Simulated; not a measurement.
# La2H4O4, a composed functional: a self-consistent calculation at fixed positions

Program: an electronic-structure code (development build), plane waves with its own PAW datasets. The cell is a known structure type with other elements put in, at an estimated volume. It was generated, and needn't be a real material.

## Input

Lengths are in Å, energies in eV and positions fractional. Keys for the starting density, mixing and convergence are left out.

```yaml
crystal:
  lattice:
    - [-0.093673, 0.0, 3.529909]
    - [5.875575, 0.0, 0.0]
    - [2.890951, 5.302437, 1.764955]
  atoms:
    - { symbol: La, position: [0.84746, 0.84746, 0.30508] }
    - { symbol: La, position: [0.15254, 0.15254, 0.69492] }
    - { symbol: H, position: [0.162532, 0.675914, 0.67609] }
    - { symbol: H, position: [0.838622, 0.352004, 0.32391] }
    - { symbol: H, position: [0.832, 0.5, 0.0] }
    - { symbol: O, position: [0.489, 0.115, 0.0] }
    - { symbol: O, position: [0.2154, 0.5994, 0.5592] }
    - { symbol: O, position: [0.7746, 0.1586, 0.4408] }
    - { symbol: H, position: [0.25, 0.666, 0.0] }
    - { symbol: O, position: [0.942, 0.687, 0.0] }
kpoints:
  mp_grid: { grid: [5, 4, 4], shift: [0.5, 0.0, 0.0] }
magnetization:
  spin_polarized: false
scf:
  occupations: { method: fermi_dirac, width: 0.0135 }
  lower_state_search: "off"
hamiltonian:
  pseudopotentials: { kind: paw }
  xc: { exchange: { b88: 0.68, pbe: 0.32 }, correlation: lyp }
basis:
  ecutwfc: 420
```

## Result

- Free energy: -14864.8076 eV per cell, -1486.4808 eV per atom (its zero depends on the PAW datasets)
- Energy extrapolated to zero smearing: -14864.8062 eV per cell
- Valence electrons: 50
- k-points at the start of the run: 42
- Spin: not polarised

Electrons near each atom are the smooth valence density's integral over a sphere (radii in Å: La 1.40, H 0.66, O 0.95). The spheres may overlap, only waves up to 11 Å⁻¹ are summed, and the values aren't ionic charges.

| Atom | Electrons |
|---|---|
| La 1 | 8.47 |
| La 2 | 8.47 |
| H 3 | 0.98 |
| H 4 | 0.98 |
| H 5 | 0.70 |
| O 6 | 5.64 |
| O 7 | 5.92 |
| O 8 | 5.92 |
| H 9 | 0.81 |
| O 10 | 5.83 |

Long-wave Fourier components of the smooth valence density, as its integral over the cell times exp(-iG·r), in electrons:

| h k l | d, Å | Re | Im |
|---|---|---|---|
| 0 0 1 | 5.302 | -3.37 | 0.00 |
| 0 1 0 | 5.138 | 7.28 | 0.62 |
| 0 1 1 | 5.138 | 7.28 | 0.62 |
| 1 0 1 | 3.349 | 7.74 | 1.30 |
| 1 0 0 | 3.349 | 7.74 | 1.30 |
| 1 -1 0 | 3.062 | -3.49 | -1.94 |
| 0 1 2 | 3.029 | -2.57 | 4.83 |
| 0 1 -1 | 3.029 | -2.57 | 4.83 |
| 1 1 1 | 2.991 | -5.63 | -0.52 |
| 0 2 1 | 2.937 | 7.24 | 0.80 |
| 1 -1 1 | 2.651 | 0.34 | -12.4 |
| 1 -1 -1 | 2.651 | 0.34 | -12.4 |
| 0 0 2 | 2.651 | 9.75 | 0.00 |
| 1 1 0 | 2.605 | -2.20 | 10.7 |

This state isn't known to be the ground state.
